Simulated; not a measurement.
# Cs4O4Au4, BLYP: a self-consistent calculation at fixed positions

Program: an electronic-structure code (development build), plane waves with its own PAW datasets. The cell matches entry 1510102 of the Crystallography Open Database, at 1.033 times its volume per atom.

## Input

Lengths are in Å, energies in eV and positions fractional. Keys for the starting density, mixing and convergence are left out.

```yaml
crystal:
  lattice:
    - [0.0, 0.0, 6.236855]
    - [5.135044, -5.135044, 3.118427]
    - [5.135044, 5.135044, -3.118427]
  atoms:
    - { symbol: Cs, position: [0.75, 0.184, 0.184] }
    - { symbol: Cs, position: [0.066, 0.184, 0.816] }
    - { symbol: Cs, position: [0.75, 0.816, 0.816] }
    - { symbol: Cs, position: [0.434, 0.816, 0.184] }
    - { symbol: O, position: [0.25, 0.186, 0.186] }
    - { symbol: O, position: [0.564, 0.186, 0.814] }
    - { symbol: O, position: [0.25, 0.814, 0.814] }
    - { symbol: O, position: [0.936, 0.814, 0.186] }
    - { symbol: Au, position: [0.397, 0.206, 0.5] }
    - { symbol: Au, position: [0.397, 0.5, 0.794] }
    - { symbol: Au, position: [0.103, 0.794, 0.5] }
    - { symbol: Au, position: [0.103, 0.5, 0.206] }
kpoints:
  mp_grid: { grid: [4, 3, 3], shift: [0.0, 0.5, 0.5] }
magnetization:
  spin_polarized: false
scf:
  occupations: { method: fermi_dirac }
  lower_state_search: "off"
hamiltonian:
  pseudopotentials: { kind: paw }
  xc: blyp
basis:
  ecutwfc: 420
```

## Result

- Free energy: -77738.1366 eV per cell, -6478.1780 eV per atom (its zero depends on the PAW datasets)
- Energy extrapolated to zero smearing: -77738.1365 eV per cell
- Valence electrons: 136
- k-points at the start of the run: 14
- Spin: not polarised

Electrons near each atom are the smooth valence density's integral over a sphere (radii in Å: Cs 1.40, O 0.95, Au 1.40). The spheres may overlap, only waves up to 11 Å⁻¹ are summed, and the values aren't ionic charges.

| Atom | Electrons |
|---|---|
| Cs 1 | 6.73 |
| Cs 2 | 6.73 |
| Cs 3 | 6.73 |
| Cs 4 | 6.73 |
| O 5 | 5.49 |
| O 6 | 5.49 |
| O 7 | 5.49 |
| O 8 | 5.49 |
| Au 9 | 17.66 |
| Au 10 | 17.66 |
| Au 11 | 17.66 |
| Au 12 | 17.66 |

Long-wave Fourier components of the smooth valence density, as the integral over the cell of the density times exp(-iG·r), in electrons:

| h k l | d, Å | Re | Im |
|---|---|---|---|
| 0 0 1 | 7.262 | -4.40 | 0.00 |
| 0 1 0 | 7.262 | -4.40 | 0.00 |
| 1 0 0 | 5.331 | 0.00 | -38.4 |
| 1 0 -1 | 5.331 | 0.00 | 38.4 |
| 1 1 0 | 5.331 | 0.00 | 38.4 |
| 1 1 -1 | 5.331 | 0.00 | -38.4 |
| 0 1 1 | 5.135 | -10.2 | 0.00 |
| 0 1 -1 | 5.135 | -10.2 | 0.00 |
| 1 0 1 | 3.698 | 0.00 | -10.6 |
| 1 0 -2 | 3.698 | 0.00 | 10.6 |
| 1 1 1 | 3.698 | 0.00 | 10.6 |
| 1 1 -2 | 3.698 | 0.00 | -10.6 |
| 1 2 0 | 3.698 | 0.00 | 10.6 |
| 1 2 -1 | 3.698 | 0.00 | -10.6 |

This state isn't known to be the ground state.
